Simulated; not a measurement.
# FeAlF4, PBE +U: a self-consistent calculation at fixed positions

Program: an electronic-structure code (development build), plane waves with its own PAW datasets. The cell is a crystal's, with a point defect. It was generated, and needn't be a real material.

## Input

Lengths are in Å, energies in eV and positions fractional. Keys for the starting density, mixing and convergence are left out.

```yaml
crystal:
  lattice:
    - [0.010275, -0.061904, 3.564214]
    - [3.819131, -3.101816, 1.846807]
    - [3.722456, 2.998341, -1.825349]
  atoms:
    - { symbol: Fe, position: [0.027253, 0.002301, 0.988224], spin: 4.0 }
    - { symbol: Al, position: [0.947522, 0.467485, 0.483913] }
    - { symbol: F, position: [0.015811, 0.258415, 0.290977] }
    - { symbol: F, position: [0.480424, 0.526182, 0.549596] }
    - { symbol: F, position: [0.710447, 0.795267, 0.187073] }
    - { symbol: F, position: [0.307126, 0.182897, 0.784811] }
kpoints:
  mp_grid: { grid: [6, 4, 4], shift: [0.5, 0.0, 0.0] }
magnetization:
  spin_polarized: true
scf:
  occupations: { method: fermi_dirac }
hamiltonian:
  pseudopotentials: { kind: paw }
  xc: pbe
  hubbard:
    projectors: all-electron-ortho-atomic
    sites: [{ species: Fe, l: d, u: 6.28, j: 0.78 }]
    double_counting: amf
total_charge: 1
basis:
  ecutwfc: 420
```

## Result

- Free energy: -8265.2825 eV per cell, -1377.5471 eV per atom (its zero depends on the PAW datasets)
- Energy extrapolated to zero smearing: -8265.2825 eV per cell
- Valence electrons: 46
- k-points at the start of the run: 48
- Spin: collinear, with every site's spin moment under 0.01 μB

Electrons near each atom are the smooth valence density's integral over a sphere (radii in Å: Fe 1.40, Al 1.40, F 0.96). The spheres may overlap, only waves up to 11 Å⁻¹ are summed, and the values aren't ionic charges.

| Atom | Electrons |
|---|---|
| Fe 1 | 14.80 |
| Al 2 | 5.08 |
| F 3 | 6.85 |
| F 4 | 6.77 |
| F 5 | 6.72 |
| F 6 | 6.77 |

Eigenvalues of the Hubbard occupation matrices (spin up; spin down):

- Fe 1 3d: 0.02 0.04 0.99 1.00 1.00; 0.03 0.04 0.99 1.00 1.00

Long-wave Fourier components of the smooth valence density, as its integral over the cell times exp(-iG·r), in electrons:

| h k l | d, Å | Re | Im |
|---|---|---|---|
| 0 1 0 | 4.776 | 9.93 | -5.65 |
| 0 0 1 | 4.648 | 8.19 | -3.18 |
| 0 1 1 | 3.770 | 24.6 | 2.02 |
| 1 1 0 | 3.227 | 4.46 | -8.60 |
| 1 0 -1 | 3.215 | 3.78 | 6.85 |
| 1 1 -1 | 3.116 | 7.61 | -3.37 |
| 1 0 0 | 3.022 | 8.09 | -2.84 |
| 0 1 -1 | 3.017 | 13.6 | 1.17 |
| 1 2 0 | 2.424 | -3.31 | -0.12 |
| 0 2 0 | 2.388 | 2.44 | -2.12 |
| 1 0 -2 | 2.380 | -1.18 | -7.61 |
| 1 -1 -1 | 2.369 | -2.03 | -5.34 |
| 1 1 1 | 2.346 | -1.32 | 2.29 |
| 0 2 1 | 2.343 | 11.1 | 8.29 |

This state isn't known to be the ground state.
